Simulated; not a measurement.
# ZrCs2Cl6, r2SCAN: a self-consistent calculation at fixed positions

Program: an electronic-structure code (development build), plane waves with its own PAW datasets. The cell is strained, with displaced atoms. It was generated, and needn't be a real material.

## Input

Lengths are in Å, energies in eV and positions fractional. Keys for the starting density, mixing and convergence are left out.

```yaml
crystal:
  lattice:
    - [-0.081664, 5.396013, 5.425992]
    - [5.217554, -0.139289, 5.483617]
    - [5.046683, 5.282767, 0.031582]
  atoms:
    - { symbol: Zr, position: [0.990419, 0.017468, 0.964467] }
    - { symbol: Cs, position: [0.226202, 0.270478, 0.267648] }
    - { symbol: Cs, position: [0.755663, 0.799229, 0.721862] }
    - { symbol: Cl, position: [0.793375, 0.223561, 0.261924] }
    - { symbol: Cl, position: [0.277539, 0.722008, 0.228859] }
    - { symbol: Cl, position: [0.248207, 0.779064, 0.729838] }
    - { symbol: Cl, position: [0.739855, 0.26877, 0.772333] }
    - { symbol: Cl, position: [0.228585, 0.245217, 0.814765] }
    - { symbol: Cl, position: [0.738664, 0.763509, 0.246186] }
kpoints:
  mp_grid: { grid: [3, 3, 3], shift: [0.0, 0.5, 0.0] }
magnetization:
  spin_polarized: false
scf:
  occupations: { method: fermi_dirac }
  lower_state_search: "off"
hamiltonian:
  pseudopotentials: { kind: paw }
  xc: r2scan
basis:
  ecutwfc: 500
```

## Result

- Free energy: -22087.5300 eV per cell, -2454.1700 eV per atom (its zero depends on the PAW datasets)
- Energy extrapolated to zero smearing: -22087.5300 eV per cell
- Valence electrons: 72
- k-points at the start of the run: 14
- Spin: not polarised

Electrons near each atom are the smooth valence density's integral over a sphere (radii in Å: Zr 1.40, Cs 1.40, Cl 1.28). The spheres may overlap, only waves up to 11 Å⁻¹ are summed, and the values aren't ionic charges.

| Atom | Electrons |
|---|---|
| Zr 1 | 9.65 |
| Cs 2 | 6.68 |
| Cs 3 | 6.68 |
| Cl 4 | 6.21 |
| Cl 5 | 6.17 |
| Cl 6 | 6.22 |
| Cl 7 | 6.23 |
| Cl 8 | 6.20 |
| Cl 9 | 6.17 |

Long-wave Fourier components of the smooth valence density, as the integral over the cell of the density times exp(-iG·r), in electrons:

| h k l | d, Å | Re | Im |
|---|---|---|---|
| 0 1 0 | 6.306 | 11.7 | -1.28 |
| 1 0 0 | 6.215 | 11.4 | 0.46 |
| 1 1 1 | 6.086 | 8.45 | 1.64 |
| 0 0 1 | 6.036 | 10.3 | 1.20 |
| 1 1 0 | 5.438 | 8.56 | -1.25 |
| 1 0 1 | 5.404 | 7.31 | -0.06 |
| 0 1 1 | 5.168 | 7.58 | 0.90 |
| 0 1 -1 | 3.841 | 5.93 | -6.62 |
| 1 -1 0 | 3.827 | 7.08 | 6.71 |
| 2 1 1 | 3.825 | 5.96 | -0.20 |
| 1 2 1 | 3.778 | 5.78 | -0.03 |
| 1 0 -1 | 3.716 | 6.62 | -2.55 |
| 1 1 2 | 3.649 | 5.38 | 0.44 |
| 1 -1 1 | 3.301 | 11.0 | 1.69 |

This state isn't known to be the ground state.
